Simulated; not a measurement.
# CsF6Nb, PBE: a self-consistent calculation at fixed positions

Program: an electronic-structure code (development build), plane waves with its own PAW datasets. The cell matches entry 1535197 of the Crystallography Open Database, at 1.032 times its volume per atom.

## Input

Lengths are in Å, energies in eV and positions fractional. Keys for the starting density, mixing and convergence are left out.

```yaml
crystal:
  lattice:
    - [3.974762, 2.294831, 2.749559]
    - [-3.974762, 2.294831, 2.749559]
    - [0.0, -4.589663, 2.749559]
  atoms:
    - { symbol: Cs, position: [0.0, 0.0, 0.0] }
    - { symbol: F, position: [0.208, 0.5809, 0.3068] }
    - { symbol: F, position: [0.3068, 0.208, 0.5809] }
    - { symbol: F, position: [0.5809, 0.3068, 0.208] }
    - { symbol: F, position: [0.792, 0.4191, 0.6932] }
    - { symbol: F, position: [0.6932, 0.792, 0.4191] }
    - { symbol: F, position: [0.4191, 0.6932, 0.792] }
    - { symbol: Nb, position: [0.5, 0.5, 0.5] }
kpoints:
  mp_grid: { grid: [4, 4, 4], shift: [0.5, 0.5, 0.5] }
magnetization:
  spin_polarized: false
scf:
  occupations: { method: fermi_dirac }
  lower_state_search: "off"
hamiltonian:
  pseudopotentials: { kind: paw }
  xc: pbe
basis:
  ecutwfc: 420
```

## Result

- Free energy: -15082.1279 eV per cell, -1885.2660 eV per atom (its zero depends on the PAW datasets)
- Energy extrapolated to zero smearing: -15082.1279 eV per cell
- Valence electrons: 64
- k-points at the start of the run: 12
- Spin: not polarised

Electrons near each atom are the smooth valence density's integral over a sphere (radii in Å: Cs 1.40, F 0.96, Nb 1.40). The spheres may overlap, only waves up to 11 Å⁻¹ are summed, and the values aren't ionic charges.

| Atom | Electrons |
|---|---|
| Cs 1 | 6.68 |
| F 2 | 6.73 |
| F 3 | 6.73 |
| F 4 | 6.73 |
| F 5 | 6.73 |
| F 6 | 6.73 |
| F 7 | 6.73 |
| Nb 8 | 12.46 |

Long-wave Fourier components of the smooth valence density, as its integral over the cell times exp(-iG·r), in electrons:

| h k l | d, Å | Re | Im |
|---|---|---|---|
| 1 0 0 | 5.285 | -16.3 | 0.00 |
| 0 0 1 | 5.285 | -16.3 | 0.00 |
| 0 1 0 | 5.285 | -16.3 | 0.00 |
| 1 -1 0 | 3.975 | 12.5 | 0.00 |
| 1 0 -1 | 3.975 | 12.5 | 0.00 |
| 0 1 -1 | 3.975 | 12.5 | 0.00 |
| 0 1 1 | 3.538 | 11.7 | 0.00 |
| 1 0 1 | 3.538 | 11.7 | 0.00 |
| 1 1 0 | 3.538 | 11.7 | 0.00 |
| 1 -1 1 | 3.177 | -9.27 | 0.00 |
| 1 -1 -1 | 3.177 | -9.27 | 0.00 |
| 1 1 -1 | 3.177 | -9.27 | 0.00 |
| 1 1 1 | 2.750 | 22.3 | 0.00 |
| 2 0 0 | 2.643 | -3.17 | 0.00 |

This state isn't known to be the ground state.
